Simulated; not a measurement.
# Ca16In8, PBEsol: a self-consistent calculation at fixed positions

Program: an electronic-structure code (development build), plane waves with its own PAW datasets. The cell is strained, with displaced atoms. It was generated, and needn't be a real material.

## Input

Lengths are in Å, energies in eV and positions fractional. Keys for the starting density, mixing and convergence are left out.

```yaml
crystal:
  lattice:
    - [7.626595, 5.30226, 0.134048]
    - [-7.597773, 5.263223, 0.017466]
    - [0.080045, 0.1409, 10.101221]
  atoms:
    - { symbol: Ca, position: [0.138569, 0.153859, 0.714158] }
    - { symbol: Ca, position: [0.689499, 0.656692, 0.686744] }
    - { symbol: Ca, position: [0.558665, 0.122927, 0.209865] }
    - { symbol: Ca, position: [0.106677, 0.633766, 0.232099] }
    - { symbol: Ca, position: [0.889828, 0.363185, 0.776016] }
    - { symbol: Ca, position: [0.364003, 0.882594, 0.791814] }
    - { symbol: Ca, position: [0.360739, 0.414202, 0.319244] }
    - { symbol: Ca, position: [0.906183, 0.923884, 0.31598] }
    - { symbol: In, position: [0.252319, 0.991693, 0.36556] }
    - { symbol: In, position: [0.721684, 0.485165, 0.410371] }
    - { symbol: In, position: [0.496744, 0.240242, 0.854974] }
    - { symbol: In, position: [0.001608, 0.770754, 0.886418] }
    - { symbol: In, position: [0.005852, 0.28073, 0.124235] }
    - { symbol: In, position: [0.518694, 0.760805, 0.133344] }
    - { symbol: In, position: [0.231467, 0.488525, 0.581687] }
    - { symbol: In, position: [0.740118, 0.013049, 0.618873] }
    - { symbol: Ca, position: [0.248277, 0.972777, 0.091038] }
    - { symbol: Ca, position: [0.699725, 0.538963, 0.060258] }
    - { symbol: Ca, position: [0.540619, 0.168017, 0.56405] }
    - { symbol: Ca, position: [0.045351, 0.738842, 0.553488] }
    - { symbol: Ca, position: [0.984567, 0.307974, 0.436308] }
    - { symbol: Ca, position: [0.472593, 0.783144, 0.454588] }
    - { symbol: Ca, position: [0.286095, 0.451778, 0.957732] }
    - { symbol: Ca, position: [0.773578, 0.93832, 0.915487] }
kpoints:
  mp_grid: { grid: [2, 2, 2], shift: [0.5, 0.0, 0.0] }
magnetization:
  spin_polarized: false
scf:
  occupations: { method: gaussian, width: 0.2164 }
  lower_state_search: "off"
hamiltonian:
  pseudopotentials: { kind: paw }
  xc: pbesol
basis:
  ecutwfc: 420
```

## Result

- Free energy: -72908.1044 eV per cell, -3037.8377 eV per atom (its zero depends on the PAW datasets)
- Energy extrapolated to zero smearing: -72907.8570 eV per cell
- Valence electrons: 264
- k-points at the start of the run: 4
- Spin: not polarised

Electrons near each atom are the smooth valence density's integral over a sphere (radii in Å: Ca 1.40, In 1.40). The spheres may overlap, only waves up to 11 Å⁻¹ are summed, and the values aren't ionic charges.

| Atom | Electrons |
|---|---|
| Ca 1 | 8.35 |
| Ca 2 | 8.38 |
| Ca 3 | 8.40 |
| Ca 4 | 8.39 |
| Ca 5 | 8.34 |
| Ca 6 | 8.38 |
| Ca 7 | 8.39 |
| Ca 8 | 8.34 |
| In 9 | 11.61 |
| In 10 | 11.43 |
| In 11 | 11.46 |
| In 12 | 11.48 |
| In 13 | 11.43 |
| In 14 | 11.46 |
| In 15 | 11.56 |
| In 16 | 11.57 |
| Ca 17 | 8.51 |
| Ca 18 | 8.35 |
| Ca 19 | 8.50 |
| Ca 20 | 8.43 |
| Ca 21 | 8.50 |
| Ca 22 | 8.43 |
| Ca 23 | 8.37 |
| Ca 24 | 8.41 |

Long-wave Fourier components of the smooth valence density, as its integral over the cell times exp(-iG·r), in electrons:

| h k l | d, Å | Re | Im |
|---|---|---|---|
| 0 0 1 | 10.097 | -12.0 | -1.65 |
| 1 0 0 | 8.698 | -1.12 | -4.69 |
| 0 1 0 | 8.658 | 4.88 | 3.05 |
| 1 -1 0 | 7.611 | -6.32 | -1.22 |
| 1 0 1 | 6.697 | -13.6 | 2.03 |
| 0 1 1 | 6.620 | 7.09 | 8.69 |
| 0 1 -1 | 6.527 | -1.63 | -1.55 |
| 1 0 -1 | 6.488 | 9.83 | -3.69 |
| 1 -1 1 | 6.124 | 9.92 | -2.98 |
| 1 -1 -1 | 6.033 | 6.92 | -6.65 |
| 1 1 0 | 5.281 | -10.9 | 0.20 |
| 0 0 2 | 5.049 | -0.79 | 1.34 |
| 1 1 1 | 4.735 | -25.0 | -10.2 |
| 1 1 -1 | 4.626 | 20.4 | 4.41 |

This state isn't known to be the ground state.
